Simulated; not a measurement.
# In4S8Zn2, a composed functional: a self-consistent calculation at fixed positions

Program: an electronic-structure code (development build), plane waves with its own PAW datasets. The cell is strained, with displaced atoms. It was generated, and needn't be a real material.

## Input

Lengths are in Å, energies in eV and positions fractional. Keys for the starting density, mixing and convergence are left out.

```yaml
crystal:
  lattice:
    - [3.943019, 0.071998, 0.06316]
    - [-1.909157, 3.205977, 0.025206]
    - [0.40488, 0.420333, 25.12675]
  atoms:
    - { symbol: In, position: [0.981901, 0.014726, 0.251194] }
    - { symbol: In, position: [0.973576, 0.988743, 0.745321] }
    - { symbol: S, position: [0.311076, 0.705692, 0.19997] }
    - { symbol: S, position: [0.674307, 0.327789, 0.80148] }
    - { symbol: Zn, position: [0.296563, 0.643353, 0.596476] }
    - { symbol: Zn, position: [0.673715, 0.353833, 0.407182] }
    - { symbol: S, position: [0.348569, 0.669036, 0.935362] }
    - { symbol: S, position: [0.670567, 0.353582, 0.063048] }
    - { symbol: In, position: [0.307283, 0.649957, 0.09303] }
    - { symbol: In, position: [0.69688, 0.3582, 0.909646] }
    - { symbol: S, position: [0.316601, 0.652461, 0.690686] }
    - { symbol: S, position: [0.667917, 0.306085, 0.306601] }
    - { symbol: S, position: [0.340821, 0.67046, 0.436865] }
    - { symbol: S, position: [0.656723, 0.36742, 0.559612] }
kpoints:
  mp_grid: { grid: [5, 6, 1], shift: [0.0, 0.0, 0.0] }
magnetization:
  spin_polarized: false
scf:
  occupations: { method: methfessel_paxton, width: 0.0988 }
  lower_state_search: "off"
hamiltonian:
  pseudopotentials: { kind: paw }
  xc: { exchange: { pbe: 0.45, slater: 0.55 }, correlation: lyp }
basis:
  ecutwfc: 420
```

## Result

- Free energy: -35480.9996 eV per cell, -2534.3571 eV per atom (its zero depends on the PAW datasets)
- Energy extrapolated to zero smearing: -35480.9994 eV per cell
- Valence electrons: 124
- k-points at the start of the run: 16
- Spin: not polarised

Electrons near each atom are the smooth valence density's integral over a sphere (radii in Å: In 1.40, S 1.32, Zn 1.40). The spheres may overlap, only waves up to 11 Å⁻¹ are summed, and the values aren't ionic charges.

| Atom | Electrons |
|---|---|
| In 1 | 11.55 |
| In 2 | 11.50 |
| S 3 | 5.35 |
| S 4 | 5.31 |
| Zn 5 | 11.31 |
| Zn 6 | 11.35 |
| S 7 | 5.59 |
| S 8 | 5.53 |
| In 9 | 11.73 |
| In 10 | 11.79 |
| S 11 | 5.33 |
| S 12 | 5.31 |
| S 13 | 5.26 |
| S 14 | 5.19 |

Long-wave Fourier components of the smooth valence density, as its integral over the cell times exp(-iG·r), in electrons:

| h k l | d, Å | Re | Im |
|---|---|---|---|
| 0 0 1 | 25.106 | 0.69 | -0.08 |
| 0 0 2 | 12.553 | -7.67 | -0.70 |
| 0 0 3 | 8.369 | 2.59 | 0.25 |
| 0 0 4 | 6.277 | -4.29 | 2.12 |
| 0 0 5 | 5.021 | -1.75 | -0.94 |
| 0 0 6 | 4.184 | -58.1 | 0.57 |
| 0 0 7 | 3.587 | -0.90 | 0.69 |
| 1 0 0 | 3.422 | -8.39 | 1.66 |
| 1 0 1 | 3.411 | 1.01 | 1.59 |
| 1 0 -1 | 3.371 | 0.50 | 0.01 |
| 1 0 2 | 3.340 | -50.2 | -3.59 |
| 1 -1 0 | 3.312 | -14.1 | 0.94 |
| 1 -1 1 | 3.288 | -1.48 | 1.19 |
| 1 -1 -1 | 3.280 | -0.08 | -0.39 |

This state isn't known to be the ground state.
